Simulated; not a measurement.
# Ba4O12Na2Os2, r2SCAN: a self-consistent calculation at fixed positions

Program: an electronic-structure code (development build), plane waves with its own PAW datasets. The cell is a slab in vacuum. It was generated, and needn't be a real material.

## Input

Lengths are in Å, energies in eV and positions fractional. Keys for the starting density, mixing and convergence are left out.

```yaml
crystal:
  lattice:
    - [5.918707, 0.0, 0.0]
    - [3.262155, 5.028465, 0.0]
    - [0.0, 0.0, 26.99526618]
  atoms:
    - { symbol: Ba, position: [0.401294, 0.497775, 0.43497215] }
    - { symbol: Ba, position: [0.638069, 0.877689, 0.60684098] }
    - { symbol: Ba, position: [0.782789, 0.798492, 0.3510201] }
    - { symbol: Ba, position: [0.026099, 0.17823, 0.52098569] }
    - { symbol: O, position: [0.260492, 0.286314, 0.35431173] }
    - { symbol: O, position: [0.500538, 0.665505, 0.52317247] }
    - { symbol: O, position: [0.92141, 0.44934, 0.43075253] }
    - { symbol: O, position: [0.162416, 0.836615, 0.60101313] }
    - { symbol: O, position: [0.915732, 0.005583, 0.43228343] }
    - { symbol: O, position: [0.163457, 0.384191, 0.60103032] }
    - { symbol: O, position: [0.261224, 0.828382, 0.35506572] }
    - { symbol: O, position: [0.500009, 0.219827, 0.52418782] }
    - { symbol: O, position: [0.371103, 0.003788, 0.43030572] }
    - { symbol: O, position: [0.604122, 0.394069, 0.60225761] }
    - { symbol: O, position: [0.807838, 0.282035, 0.35542302] }
    - { symbol: O, position: [0.050746, 0.666669, 0.52457734] }
    - { symbol: Na, position: [0.702389, 0.837638, 0.47890333] }
    - { symbol: Na, position: [0.952836, 0.219626, 0.6489799] }
    - { symbol: Os, position: [0.080067, 0.153561, 0.39134172] }
    - { symbol: Os, position: [0.323857, 0.535924, 0.56377263] }
kpoints:
  mp_grid: { grid: [4, 4, 1], shift: [0.5, 0.5, 0.0] }
magnetization:
  spin_polarized: false
scf:
  occupations: { method: fermi_dirac }
hamiltonian:
  pseudopotentials: { kind: paw }
  xc: r2scan
basis:
  ecutwfc: 500
```

## Result

- Free energy: -56460.9867 eV per cell, -2823.0493 eV per atom (its zero depends on the PAW datasets)
- Energy extrapolated to zero smearing: -56460.8444 eV per cell
- Valence electrons: 162
- k-points at the start of the run: 8
- Spin: not polarised

Electrons near each atom are the smooth valence density's integral over a sphere (radii in Å: Ba 1.40, O 0.95, Na 1.40, Os 1.40). The spheres may overlap, only waves up to 11 Å⁻¹ are summed, and the values aren't ionic charges.

| Atom | Electrons |
|---|---|
| Ba 1 | 7.37 |
| Ba 2 | 7.33 |
| Ba 3 | 7.31 |
| Ba 4 | 7.37 |
| O 5 | 5.67 |
| O 6 | 5.72 |
| O 7 | 5.79 |
| O 8 | 5.79 |
| O 9 | 5.71 |
| O 10 | 5.73 |
| O 11 | 5.68 |
| O 12 | 5.74 |
| O 13 | 5.83 |
| O 14 | 5.87 |
| O 15 | 5.88 |
| O 16 | 5.88 |
| Na 17 | 8.74 |
| Na 18 | 8.40 |
| Os 19 | 16.83 |
| Os 20 | 16.87 |

Long-wave Fourier components of the smooth valence density, as the integral over the cell of the density times exp(-iG·r), in electrons:

| h k l | d, Å | Re | Im |
|---|---|---|---|
| 0 0 1 | 26.995 | -133 | -10.6 |
| 0 0 2 | 13.498 | 64.1 | 10.7 |
| 0 0 3 | 8.998 | 3.95 | 0.77 |
| 0 0 4 | 6.749 | -38.0 | -14.4 |
| 0 0 5 | 5.399 | 33.0 | 19.2 |
| 1 1 0 | 5.233 | 8.10 | -8.06 |
| 1 1 1 | 5.138 | -15.5 | 9.70 |
| 1 1 -1 | 5.138 | 2.57 | -3.30 |
| 0 1 0 | 5.029 | -0.77 | -10.0 |
| 1 0 0 | 4.965 | 11.2 | -13.7 |
| 0 1 1 | 4.943 | 0.26 | -5.68 |
| 0 1 -1 | 4.943 | 5.03 | 16.3 |
| 1 0 1 | 4.883 | -5.75 | 5.36 |
| 1 0 -1 | 4.883 | -5.79 | 18.6 |

This state isn't known to be the ground state.
